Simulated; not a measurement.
# GaV4Se8, PBE: a self-consistent calculation at fixed positions

Program: an electronic-structure code (development build), plane waves with its own PAW datasets. The cell is strained, with displaced atoms. It was generated, and needn't be a real material.

## Input

Lengths are in Å, energies in eV and positions fractional. Keys for the starting density, mixing and convergence are left out.

```yaml
crystal:
  lattice:
    - [0.200623, 5.200477, 4.936525]
    - [5.301613, 0.086121, 5.051027]
    - [5.209924, 5.223289, 0.177811]
  atoms:
    - { symbol: Ga, position: [0.986355, 0.011059, 0.001612] }
    - { symbol: V, position: [0.598961, 0.593302, 0.620156] }
    - { symbol: V, position: [0.171982, 0.624005, 0.595633] }
    - { symbol: V, position: [0.62619, 0.598783, 0.187326] }
    - { symbol: V, position: [0.612701, 0.19754, 0.599015] }
    - { symbol: Se, position: [0.389568, 0.380765, 0.350995] }
    - { symbol: Se, position: [0.907607, 0.367521, 0.35096] }
    - { symbol: Se, position: [0.349928, 0.385962, 0.902514] }
    - { symbol: Se, position: [0.371671, 0.897438, 0.343067] }
    - { symbol: Se, position: [0.880776, 0.882748, 0.840941] }
    - { symbol: Se, position: [0.389724, 0.901053, 0.852595] }
    - { symbol: Se, position: [0.879248, 0.86085, 0.409794] }
    - { symbol: Se, position: [0.856844, 0.419808, 0.875019] }
kpoints:
  mp_grid: { grid: [3, 3, 3], shift: [0.0, 0.0, 0.0] }
magnetization:
  spin_polarized: false
scf:
  occupations: { method: fermi_dirac }
  lower_state_search: "off"
hamiltonian:
  pseudopotentials: { kind: paw }
  xc: pbe
basis:
  ecutwfc: 420
```

## Result

- Free energy: -59193.2910 eV per cell, -4553.3301 eV per atom (its zero depends on the PAW datasets)
- Energy extrapolated to zero smearing: -59193.1071 eV per cell
- Valence electrons: 193
- k-points at the start of the run: 14
- Spin: not polarised

Electrons near each atom are the smooth valence density's integral over a sphere (radii in Å: Ga 1.40, V 1.40, Se 1.40). The spheres may overlap, only waves up to 11 Å⁻¹ are summed, and the values aren't ionic charges.

| Atom | Electrons |
|---|---|
| Ga 1 | 12.29 |
| V 2 | 12.16 |
| V 3 | 12.35 |
| V 4 | 12.43 |
| V 5 | 12.32 |
| Se 6 | 15.15 |
| Se 7 | 15.22 |
| Se 8 | 15.17 |
| Se 9 | 15.13 |
| Se 10 | 15.11 |
| Se 11 | 15.09 |
| Se 12 | 15.14 |
| Se 13 | 15.13 |

Long-wave Fourier components of the smooth valence density, as its integral over the cell times exp(-iG·r), in electrons:

| h k l | d, Å | Re | Im |
|---|---|---|---|
| 1 1 1 | 6.036 | -17.9 | -13.9 |
| 0 1 0 | 5.905 | -12.2 | 10.2 |
| 0 0 1 | 5.754 | -9.71 | 9.27 |
| 1 0 0 | 5.724 | -7.56 | 11.3 |
| 1 0 1 | 5.168 | 9.85 | 0.22 |
| 0 1 1 | 5.148 | 7.00 | -0.55 |
| 1 1 0 | 4.899 | 15.0 | 0.43 |
| 1 1 2 | 3.685 | 13.9 | 6.67 |
| 1 2 1 | 3.656 | 14.1 | -1.95 |
| 1 -1 0 | 3.610 | 12.3 | -6.10 |
| 2 1 1 | 3.576 | 11.8 | 0.02 |
| 0 1 -1 | 3.535 | 13.1 | -7.88 |
| 1 0 -1 | 3.450 | 12.0 | -3.63 |
| 1 2 2 | 3.165 | 16.7 | -11.7 |

This state isn't known to be the ground state.
